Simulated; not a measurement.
# H2Sr, PBE: a self-consistent calculation at fixed positions

Program: an electronic-structure code (development build), plane waves with its own PAW datasets. The cell is a known structure type with other elements put in, then strained and with its atoms displaced. It was generated, and needn't be a real material.

## Input

Lengths are in Å, energies in eV and positions fractional. Keys for the starting density, mixing and convergence are left out.

```yaml
crystal:
  lattice:
    - [-2.042037, 1.87583, 2.636986]
    - [2.016587, -1.804659, 2.560947]
    - [2.177904, 1.940526, -2.580976]
  atoms:
    - { symbol: H, position: [0.744646, 0.254609, 0.501068] }
    - { symbol: H, position: [0.240223, 0.742453, 0.490181] }
    - { symbol: Sr, position: [0.991112, 0.001471, 0.995691] }
kpoints:
  mp_grid: { grid: [6, 6, 6], shift: [0.5, 0.5, 0.0] }
magnetization:
  spin_polarized: false
scf:
  occupations: { method: fermi_dirac }
  lower_state_search: "off"
hamiltonian:
  pseudopotentials: { kind: paw }
  xc: pbe
basis:
  ecutwfc: 420
```

## Result

- Free energy: -3577.1722 eV per cell, -1192.3907 eV per atom (its zero depends on the PAW datasets)
- Energy extrapolated to zero smearing: -3577.1720 eV per cell
- Valence electrons: 12
- k-points at the start of the run: 108
- Spin: not polarised

Electrons near each atom are the smooth valence density's integral over a sphere (radii in Å: H 0.66, Sr 1.40). The spheres may overlap, only waves up to 11 Å⁻¹ are summed, and the values aren't ionic charges.

| Atom | Electrons |
|---|---|
| H 1 | 0.69 |
| H 2 | 0.69 |
| Sr 3 | 8.13 |

Long-wave Fourier components of the smooth valence density, as the integral over the cell of the density times exp(-iG·r), in electrons:

| h k l | d, Å | Re | Im |
|---|---|---|---|
| 1 0 -1 | 3.278 | 5.24 | 0.15 |
| 0 1 0 | 3.243 | 5.08 | -0.05 |
| 1 0 0 | 3.115 | 4.95 | 0.28 |
| 0 1 -1 | 3.030 | 4.79 | -0.17 |
| 0 0 1 | 2.918 | 2.80 | 0.07 |
| 1 -1 0 | 2.727 | 2.53 | 0.21 |
| 1 1 -1 | 2.598 | 2.35 | 0.03 |
| 1 -1 -1 | 2.093 | 3.72 | 0.11 |
| 1 1 0 | 1.954 | 3.18 | 0.16 |
| 1 1 -2 | 1.927 | 3.07 | -0.01 |
| 2 0 -1 | 1.908 | 2.99 | 0.24 |
| 1 -1 1 | 1.904 | 2.96 | 0.25 |
| 0 2 -1 | 1.855 | 2.78 | -0.09 |
| 0 1 1 | 1.778 | 1.71 | 0.03 |

This state isn't known to be the ground state.
